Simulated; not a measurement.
# Sm2O12Mo2Ba4, a composed functional: a self-consistent calculation at fixed positions

Program: an electronic-structure code (development build), plane waves with its own PAW datasets. The cell is a slab in vacuum. It was generated, and needn't be a real material.

## Input

Lengths are in Å, energies in eV and positions fractional. Keys for the starting density, mixing and convergence are left out.

```yaml
crystal:
  lattice:
    - [5.967392, 0.0, 0.0]
    - [-2.965124, -5.04554, 0.0]
    - [0.0, 0.0, 20.663251]
  atoms:
    - { symbol: Sm, position: [0.793088, 0.204287, 0.202186], spin: 5.0 }
    - { symbol: Sm, position: [0.101247, 0.833834, 0.434411], spin: 5.0 }
    - { symbol: O, position: [0.266429, 0.190176, 0.034059], spin: 0.0 }
    - { symbol: O, position: [0.597721, 0.845453, 0.267505], spin: 0.0 }
    - { symbol: O, position: [0.956675, 0.558573, 0.137838], spin: 0.0 }
    - { symbol: O, position: [0.291528, 0.194975, 0.370335], spin: 0.0 }
    - { symbol: Mo, position: [0.113819, 0.85178, 0.090722], spin: 2.0 }
    - { symbol: Mo, position: [0.45057, 0.51419, 0.322297], spin: 2.0 }
    - { symbol: Ba, position: [0.459472, 0.547038, 0.14229], spin: 0.0 }
    - { symbol: Ba, position: [0.769331, 0.171699, 0.382302], spin: 0.0 }
    - { symbol: Ba, position: [0.79278, 0.202384, 0.027427], spin: 0.0 }
    - { symbol: Ba, position: [0.128147, 0.853193, 0.25923], spin: 0.0 }
    - { symbol: O, position: [0.452704, 0.030124, 0.137311], spin: 0.0 }
    - { symbol: O, position: [0.756345, 0.670088, 0.376747], spin: 0.0 }
    - { symbol: O, position: [0.975155, 0.012093, 0.143732], spin: 0.0 }
    - { symbol: O, position: [0.27411, 0.666563, 0.372418], spin: 0.0 }
    - { symbol: O, position: [0.821708, 0.731434, 0.031737], spin: 0.0 }
    - { symbol: O, position: [0.150704, 0.364084, 0.267231], spin: 0.0 }
    - { symbol: O, position: [0.260932, 0.68067, 0.036957], spin: 0.0 }
    - { symbol: O, position: [0.596224, 0.368685, 0.269391], spin: 0.0 }
kpoints:
  mp_grid: { grid: [4, 4, 1], shift: [0.0, 0.5, 0.0] }
magnetization:
  spin_polarized: true
scf:
  occupations: { method: fermi_dirac }
hamiltonian:
  pseudopotentials: { kind: paw }
  xc: { exchange: r2scan, correlation: pbe }
basis:
  ecutwfc: 500
```

## Result

- Free energy: -57147.2912 eV per cell, -2857.3646 eV per atom (its zero depends on the PAW datasets)
- Energy extrapolated to zero smearing: -57147.1903 eV per cell
- Valence electrons: 172
- k-points at the start of the run: 8
- Spin: collinear
- Total spin moment of the cell: about 12.0 μB

Electrons near each atom are the smooth valence density's integral over a sphere (radii in Å: Sm 1.40, O 0.95, Mo 1.40, Ba 1.40). The spheres may overlap, only waves up to 11 Å⁻¹ are summed, and the values aren't ionic charges. The spin moments are the program's own, from other spheres that don't overlap.

| Atom | Electrons | Spin moment, μB |
|---|---|---|
| Sm 1 | 13.95 | 4.91 |
| Sm 2 | 14.02 | 5.29 |
| O 3 | 5.57 | -0.20 |
| O 4 | 5.75 | -0.02 |
| O 5 | 5.91 | -0.02 |
| O 6 | 5.79 | -0.03 |
| Mo 7 | 13.73 | 0.03 |
| Mo 8 | 13.70 | 0.42 |
| Ba 9 | 7.37 | 0.00 |
| Ba 10 | 7.34 | 0.04 |
| Ba 11 | 7.31 | 0.00 |
| Ba 12 | 7.37 | 0.01 |
| O 13 | 5.78 | -0.02 |
| O 14 | 5.80 | -0.04 |
| O 15 | 5.82 | -0.01 |
| O 16 | 5.78 | -0.04 |
| O 17 | 5.63 | -0.07 |
| O 18 | 5.79 | -0.02 |
| O 19 | 5.64 | -0.01 |
| O 20 | 5.81 | -0.01 |

Long-wave Fourier components of the smooth valence density, as its integral over the cell times exp(-iG·r), in electrons:

| h k l | d, Å | Re | Im |
|---|---|---|---|
| 0 0 1 | 20.663 | 18.3 | -115 |
| 0 0 2 | 10.332 | -11.1 | -3.99 |
| 0 0 3 | 6.888 | 18.3 | -34.2 |
| 0 0 4 | 5.166 | -13.4 | -11.4 |
| 1 0 0 | 5.145 | 10.8 | -8.55 |
| 1 -1 0 | 5.128 | -0.75 | -12.7 |
| 0 1 0 | 5.045 | 4.94 | 10.5 |
| 1 0 1 | 4.992 | 5.08 | 4.03 |
| 1 0 -1 | 4.992 | 8.97 | 3.95 |
| 1 -1 1 | 4.977 | -8.11 | 0.38 |
| 1 -1 -1 | 4.977 | -4.81 | 1.17 |
| 0 1 1 | 4.902 | 7.92 | -3.10 |
| 0 1 -1 | 4.902 | 5.58 | -5.67 |
| 1 0 2 | 4.605 | 23.3 | -23.6 |

This state isn't known to be the ground state. An open f shell has many self-consistent states, and a run often ends in a higher one.
